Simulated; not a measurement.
# LuBr3, a composed functional: a self-consistent calculation at fixed positions

Program: an electronic-structure code (development build), plane waves with its own PAW datasets. The system is an isolated atom, molecule or cluster in a periodic box.

## Input

Lengths are in Å, energies in eV and positions fractional. Keys for the starting density, mixing and convergence are left out.

```yaml
crystal:
  lattice:
    - [15.942553, 0.0, 0.0]
    - [0.0, 15.942553, 0.0]
    - [0.0, 0.0, 15.942553]
  atoms:
    - { symbol: Lu, position: [0.5, 0.5, 0.5] }
    - { symbol: Br, position: [0.683272938, 0.5, 0.575291604] }
    - { symbol: Br, position: [0.408363531, 0.65871902, 0.575291604] }
    - { symbol: Br, position: [0.408363531, 0.34128098, 0.575291604] }
kpoints:
  mp_grid: { grid: [1, 1, 1], shift: [0.0, 0.0, 0.0] }
magnetization:
  spin_polarized: false
scf:
  occupations: { method: fermi_dirac }
  lower_state_search: "off"
hamiltonian:
  pseudopotentials: { kind: paw }
  xc: { exchange: { b88: 0.26, rpw86: 0.74 }, correlation: pbe }
basis:
  ecutwfc: 420
```

## Result

- Free energy: -23231.0139 eV per cell, -5807.7535 eV per atom (its zero depends on the PAW datasets)
- Energy extrapolated to zero smearing: -23231.0124 eV per cell
- Valence electrons: 46
- k-points at the start of the run: 1
- Spin: not polarised

Electrons near each atom are the smooth valence density's integral over a sphere (radii in Å: Lu 1.40, Br 1.40). The spheres may overlap, only waves up to 11 Å⁻¹ are summed, and the values aren't ionic charges.

| Atom | Electrons |
|---|---|
| Lu 1 | 22.42 |
| Br 2 | 5.91 |
| Br 3 | 5.91 |
| Br 4 | 5.91 |

Long-wave Fourier components of the smooth valence density, as its integral over the cell times exp(-iG·r), in electrons:

| h k l | d, Å | Re | Im |
|---|---|---|---|
| 0 0 1 | 15.943 | -42.6 | 9.75 |
| 0 1 0 | 15.943 | -38.4 | 0.00 |
| 1 0 0 | 15.943 | -38.4 | -1.22 |
| 0 1 1 | 11.273 | 36.0 | -6.63 |
| 0 1 -1 | 11.273 | 36.0 | 6.63 |
| 1 0 1 | 11.273 | 36.6 | -5.57 |
| 1 0 -1 | 11.273 | 35.5 | 7.68 |
| 1 1 0 | 11.273 | 32.3 | -2.17 |
| 1 -1 0 | 11.273 | 32.3 | -2.17 |
| 1 1 1 | 9.204 | -29.8 | 6.00 |
| 1 1 -1 | 9.204 | -31.7 | -2.26 |
| 1 -1 1 | 9.204 | -29.8 | 6.00 |
| 1 -1 -1 | 9.204 | -31.7 | -2.26 |
| 0 0 2 | 7.971 | 34.1 | -15.7 |

This state isn't known to be the ground state.
